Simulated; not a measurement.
# Sr2Mg2F8, PBE: a self-consistent calculation at fixed positions

Program: an electronic-structure code (development build), plane waves with its own PAW datasets. The cell is disordered. It was generated, and needn't be a real material.

## Input

Lengths are in Å, energies in eV and positions fractional. Keys for the starting density, mixing and convergence are left out.

```yaml
crystal:
  lattice:
    - [5.60015, -1.241078, 0.358187]
    - [-0.243199, 5.59103, 0.938556]
    - [-0.597372, -0.587672, 5.513121]
  atoms:
    - { symbol: Sr, position: [0.641642, 0.164878, 0.129457] }
    - { symbol: Sr, position: [0.555739, 0.685396, 0.58824] }
    - { symbol: Mg, position: [0.999662, 0.460214, 0.508051] }
    - { symbol: Mg, position: [0.179719, 0.331683, 0.957608] }
    - { symbol: F, position: [0.523307, 0.601648, 0.070535] }
    - { symbol: F, position: [0.162361, 0.094025, 0.511985] }
    - { symbol: F, position: [0.364514, 0.037038, 0.731815] }
    - { symbol: F, position: [0.195442, 0.933633, 0.035644] }
    - { symbol: F, position: [0.813251, 0.780361, 0.059909] }
    - { symbol: F, position: [0.045338, 0.642447, 0.128207] }
    - { symbol: F, position: [0.170937, 0.719185, 0.825102] }
    - { symbol: F, position: [0.965847, 0.894905, 0.795339] }
kpoints:
  mp_grid: { grid: [3, 4, 3], shift: [0.5, 0.0, 0.5] }
magnetization:
  spin_polarized: false
scf:
  occupations: { method: fermi_dirac }
  lower_state_search: "off"
hamiltonian:
  pseudopotentials: { kind: paw }
  xc: pbe
basis:
  ecutwfc: 420
```

## Result

- Free energy: -17387.7747 eV per cell, -1448.9812 eV per atom (its zero depends on the PAW datasets)
- Energy extrapolated to zero smearing: -17387.6403 eV per cell
- Valence electrons: 96
- k-points at the start of the run: 19
- Spin: not polarised

Electrons near each atom are the smooth valence density's integral over a sphere (radii in Å: Sr 1.40, Mg 1.40, F 0.96). The spheres may overlap, only waves up to 11 Å⁻¹ are summed, and the values aren't ionic charges.

| Atom | Electrons |
|---|---|
| Sr 1 | 8.00 |
| Sr 2 | 7.98 |
| Mg 3 | 8.86 |
| Mg 4 | 8.83 |
| F 5 | 6.69 |
| F 6 | 6.61 |
| F 7 | 6.68 |
| F 8 | 6.74 |
| F 9 | 6.70 |
| F 10 | 6.71 |
| F 11 | 6.74 |
| F 12 | 6.67 |

Long-wave Fourier components of the smooth valence density, as its integral over the cell times exp(-iG·r), in electrons:

| h k l | d, Å | Re | Im |
|---|---|---|---|
| 1 0 0 | 5.573 | 13.9 | -15.4 |
| 0 0 1 | 5.565 | 18.9 | 9.00 |
| 0 1 0 | 5.492 | 1.95 | 14.0 |
| 1 -1 0 | 4.497 | 3.26 | -8.50 |
| 0 1 1 | 4.035 | -1.83 | 17.2 |
| 1 0 -1 | 3.947 | -12.0 | -5.02 |
| 1 0 1 | 3.929 | 12.8 | -0.06 |
| 0 1 -1 | 3.795 | 6.43 | 0.98 |
| 1 -1 -1 | 3.594 | 2.93 | -8.39 |
| 1 1 0 | 3.508 | -8.31 | -2.59 |
| 1 -1 1 | 3.409 | 6.57 | -1.28 |
| 1 1 1 | 3.018 | 9.96 | 16.7 |
| 1 1 -1 | 2.920 | 1.91 | 16.3 |
| 2 0 0 | 2.787 | 5.36 | -17.4 |

This state isn't known to be the ground state.
